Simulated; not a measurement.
# F6CuGe, PBE +U with spin-orbit coupling: a self-consistent calculation at fixed positions

Program: an electronic-structure code (development build), plane waves with its own PAW datasets. The cell is a known structure type with other elements put in, then strained and with its atoms displaced. It was generated, and needn't be a real material.

## Input

Lengths are in Å, energies in eV and positions fractional. Keys for the starting density, mixing and convergence are left out.

```yaml
crystal:
  lattice:
    - [2.45097, 4.320367, 0.091582]
    - [-2.506179, 4.352242, 0.074733]
    - [-2.472646, 1.547595, 4.496997]
  atoms:
    - { symbol: F, position: [0.421071, 0.572338, 0.237393] }
    - { symbol: F, position: [0.012024, 0.139265, 0.265067] }
    - { symbol: F, position: [0.826769, 0.754112, 0.28727] }
    - { symbol: F, position: [0.579513, 0.460932, 0.741427] }
    - { symbol: F, position: [0.952004, 0.855561, 0.725163] }
    - { symbol: F, position: [0.209818, 0.261632, 0.76003] }
    - { symbol: Cu, position: [0.472716, 0.028834, 0.460445], spin: 1, spin_axis: [-0.4613, 0.28872, 0.83896] }
    - { symbol: Ge, position: [0.035558, 0.931785, 0.02301] }
kpoints:
  mp_grid: { grid: [5, 5, 4], shift: [0.0, 0.0, 0.5] }
magnetization:
  noncollinear: true
  spin_orbit: true
scf:
  occupations: { method: fermi_dirac }
hamiltonian:
  pseudopotentials: { kind: paw_fr }
  xc: pbe
  hubbard:
    projectors: all-electron-ortho-atomic
    sites: [{ species: Cu, l: d, u_eff: 4.45 }]
basis:
  ecutwfc: 420
```

## Result

- Free energy: -15766.7049 eV per cell, -1970.8381 eV per atom (its zero depends on the PAW datasets)
- Energy extrapolated to zero smearing: -15766.6950 eV per cell
- Valence electrons: 75
- k-points at the start of the run: 100
- Spin: spinor wavefunctions
- Total spin moment of the cell: about (-0.1, 0.1, 0.0) μB

Electrons near each atom are the smooth valence density's integral over a sphere (radii in Å: F 0.96, Cu 1.40, Ge 1.40). The spheres may overlap, only waves up to 11 Å⁻¹ are summed, and the values aren't ionic charges. The spin moments are the program's own, under a smooth weight round each atom that overlaps its neighbours', so an atom can show some of a neighbour's spin and they needn't add up to the total.

| Atom | Electrons | Spin moment (x, y, z), μB |
|---|---|---|
| F 1 | 6.77 | 0.00, 0.02, 0.00 |
| F 2 | 6.66 | 0.02, -0.02, 0.01 |
| F 3 | 6.70 | -0.03, 0.00, 0.00 |
| F 4 | 6.61 | 0.01, 0.07, -0.01 |
| F 5 | 6.64 | 0.01, -0.01, 0.01 |
| F 6 | 6.60 | -0.05, 0.00, -0.01 |
| Cu 7 | 17.75 | -0.04, 0.06, -0.01 |
| Ge 8 | 13.96 | 0.00, 0.00, 0.00 |

Eigenvalues of the Hubbard occupation matrices (spin and orbital together):

- Cu 7 3d: 0.26 0.99 0.99 0.99 1.00 1.00 1.00 1.00 1.00 1.00

Long-wave Fourier components of the smooth valence density, as its integral over the cell times exp(-iG·r), in electrons:

| h k l | d, Å | Re | Im |
|---|---|---|---|
| 0 0 1 | 4.475 | -7.22 | -5.37 |
| 0 1 1 | 4.134 | 0.17 | -1.21 |
| 1 0 0 | 4.107 | 0.45 | -4.21 |
| 1 1 0 | 4.079 | 1.05 | 3.61 |
| 1 1 1 | 3.706 | 20.9 | 0.89 |
| 0 1 0 | 3.616 | 20.5 | 2.73 |
| 1 0 -1 | 3.568 | 20.3 | -2.58 |
| 1 0 1 | 2.674 | 21.4 | -0.80 |
| 0 1 2 | 2.669 | 25.6 | 5.90 |
| 1 1 -1 | 2.606 | 25.4 | 0.63 |
| 1 2 1 | 2.510 | 5.81 | 6.21 |
| 2 1 0 | 2.482 | 10.5 | 5.16 |
| 1 -1 -1 | 2.478 | 9.08 | -3.23 |
| 1 1 2 | 2.323 | -7.14 | -10.9 |

This state isn't known to be the ground state.
